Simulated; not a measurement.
# I4Pd12, PBE: a self-consistent calculation at fixed positions

Program: an electronic-structure code (development build), plane waves with its own PAW datasets. The cell is a known structure type with other elements put in, at an estimated volume. It was generated, and needn't be a real material.

## Input

Lengths are in Å, energies in eV and positions fractional. Keys for the starting density, mixing and convergence are left out.

```yaml
crystal:
  lattice:
    - [6.145221, 0.0, 0.0]
    - [0.0, 6.145221, 0.0]
    - [0.0, 0.0, 8.85573]
  atoms:
    - { symbol: I, position: [0.0, 0.5, 0.258] }
    - { symbol: I, position: [0.5, 0.0, 0.258] }
    - { symbol: I, position: [0.5, 0.0, 0.742] }
    - { symbol: I, position: [0.0, 0.5, 0.742] }
    - { symbol: Pd, position: [0.231, 0.731, 0.0] }
    - { symbol: Pd, position: [0.269, 0.231, 0.0] }
    - { symbol: Pd, position: [0.769, 0.269, 0.0] }
    - { symbol: Pd, position: [0.731, 0.769, 0.0] }
    - { symbol: Pd, position: [0.0, 0.0, 0.251] }
    - { symbol: Pd, position: [0.5, 0.5, 0.749] }
    - { symbol: Pd, position: [0.0, 0.0, 0.749] }
    - { symbol: Pd, position: [0.5, 0.5, 0.251] }
    - { symbol: Pd, position: [0.29, 0.79, 0.5] }
    - { symbol: Pd, position: [0.21, 0.29, 0.5] }
    - { symbol: Pd, position: [0.71, 0.21, 0.5] }
    - { symbol: Pd, position: [0.79, 0.71, 0.5] }
kpoints:
  mp_grid: { grid: [3, 3, 2], shift: [0.0, 0.0, 0.5] }
magnetization:
  spin_polarized: false
scf:
  occupations: { method: cold, width: 0.0825 }
  lower_state_search: "off"
hamiltonian:
  pseudopotentials: { kind: paw }
  xc: pbe
basis:
  ecutwfc: 420
```

## Result

- Free energy: -113720.3247 eV per cell, -7107.5203 eV per atom (its zero depends on the PAW datasets)
- Energy extrapolated to zero smearing: -113720.3311 eV per cell
- Valence electrons: 284
- k-points at the start of the run: 3
- Spin: not polarised

Electrons near each atom are the smooth valence density's integral over a sphere (radii in Å: I 1.40, Pd 1.40). The spheres may overlap, only waves up to 11 Å⁻¹ are summed, and the values aren't ionic charges.

| Atom | Electrons |
|---|---|
| I 1 | 14.94 |
| I 2 | 14.94 |
| I 3 | 14.94 |
| I 4 | 14.94 |
| Pd 5 | 17.00 |
| Pd 6 | 17.00 |
| Pd 7 | 17.00 |
| Pd 8 | 17.00 |
| Pd 9 | 17.02 |
| Pd 10 | 17.02 |
| Pd 11 | 17.02 |
| Pd 12 | 17.02 |
| Pd 13 | 17.07 |
| Pd 14 | 17.07 |
| Pd 15 | 17.07 |
| Pd 16 | 17.07 |

Long-wave Fourier components of the smooth valence density, as its integral over the cell times exp(-iG·r), in electrons:

| h k l | d, Å | Re | Im |
|---|---|---|---|
| 0 0 1 | 8.856 | -3.57 | 0.00 |
| 0 0 2 | 4.428 | 7.09 | 0.00 |
| 1 1 0 | 4.345 | 2.47 | 0.00 |
| 1 -1 0 | 4.345 | 2.47 | 0.00 |
| 1 1 1 | 3.901 | 4.71 | 0.00 |
| 1 1 -1 | 3.901 | 4.71 | 0.00 |
| 1 -1 1 | 3.901 | 4.71 | 0.00 |
| 1 -1 -1 | 3.901 | 4.71 | 0.00 |
| 1 1 2 | 3.101 | -10.4 | 0.00 |
| 1 1 -2 | 3.101 | -10.4 | 0.00 |
| 1 -1 2 | 3.101 | -10.4 | 0.00 |
| 1 -1 -2 | 3.101 | -10.4 | 0.00 |
| 0 2 0 | 3.073 | 0.69 | 0.00 |
| 2 0 0 | 3.073 | 0.69 | 0.00 |

This state isn't known to be the ground state.
